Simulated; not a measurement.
# Cs2Cl6Mg2, BLYP: a self-consistent calculation at fixed positions

Program: an electronic-structure code (development build), plane waves with its own PAW datasets. The cell is a known structure type with other elements put in, at an estimated volume. It was generated, and needn't be a real material.

## Input

Lengths are in Å, energies in eV and positions fractional. Keys for the starting density, mixing and convergence are left out.

```yaml
crystal:
  lattice:
    - [3.674111, 6.363748, 0.0]
    - [-3.674111, 6.363748, 0.0]
    - [0.0, 0.0, 6.125209]
  atoms:
    - { symbol: Cs, position: [0.3333, 0.3334, 0.75] }
    - { symbol: Cs, position: [0.6666, 0.6667, 0.25] }
    - { symbol: Cl, position: [0.15754, 0.15754, 0.25] }
    - { symbol: Cl, position: [0.84246, 0.31508, 0.75] }
    - { symbol: Cl, position: [0.68492, 0.15754, 0.25] }
    - { symbol: Cl, position: [0.84246, 0.84246, 0.75] }
    - { symbol: Cl, position: [0.15754, 0.68492, 0.25] }
    - { symbol: Cl, position: [0.31508, 0.84246, 0.75] }
    - { symbol: Mg, position: [0.0, 0.0, 0.0] }
    - { symbol: Mg, position: [0.0, 0.0, 0.5] }
kpoints:
  mp_grid: { grid: [3, 3, 3], shift: [0.0, 0.0, 0.5] }
magnetization:
  spin_polarized: false
scf:
  occupations: { method: fermi_dirac }
  lower_state_search: "off"
hamiltonian:
  pseudopotentials: { kind: paw }
  xc: blyp
basis:
  ecutwfc: 420
```

## Result

- Free energy: -21760.2265 eV per cell, -2176.0227 eV per atom (its zero depends on the PAW datasets)
- Energy extrapolated to zero smearing: -21760.2265 eV per cell
- Valence electrons: 80
- k-points at the start of the run: 8
- Spin: not polarised

Electrons near each atom are the smooth valence density's integral over a sphere (radii in Å: Cs 1.40, Cl 1.28, Mg 1.40). The spheres may overlap, only waves up to 11 Å⁻¹ are summed, and the values aren't ionic charges.

| Atom | Electrons |
|---|---|
| Cs 1 | 6.66 |
| Cs 2 | 6.66 |
| Cl 3 | 6.26 |
| Cl 4 | 6.26 |
| Cl 5 | 6.26 |
| Cl 6 | 6.26 |
| Cl 7 | 6.26 |
| Cl 8 | 6.26 |
| Mg 9 | 9.01 |
| Mg 10 | 9.01 |

Long-wave Fourier components of the smooth valence density, as its integral over the cell times exp(-iG·r), in electrons:

| h k l | d, Å | Re | Im |
|---|---|---|---|
| 1 1 0 | 6.364 | 19.5 | 0.00 |
| 0 1 0 | 6.364 | 19.5 | 0.00 |
| 1 0 0 | 6.364 | 19.5 | 0.00 |
| 1 1 1 | 4.413 | -1.16 | 0.00 |
| 1 1 -1 | 4.413 | 1.16 | 0.00 |
| 0 1 1 | 4.413 | 1.16 | 0.00 |
| 0 1 -1 | 4.413 | -1.16 | 0.00 |
| 1 0 1 | 4.413 | 1.16 | 0.00 |
| 1 0 -1 | 4.413 | -1.16 | 0.00 |
| 1 2 0 | 3.674 | 14.8 | 0.00 |
| 2 1 0 | 3.674 | 14.8 | 0.00 |
| 1 -1 0 | 3.674 | 14.8 | 0.01 |
| 2 2 0 | 3.182 | -0.27 | 0.00 |
| 0 2 0 | 3.182 | -0.27 | 0.00 |

This state isn't known to be the ground state.
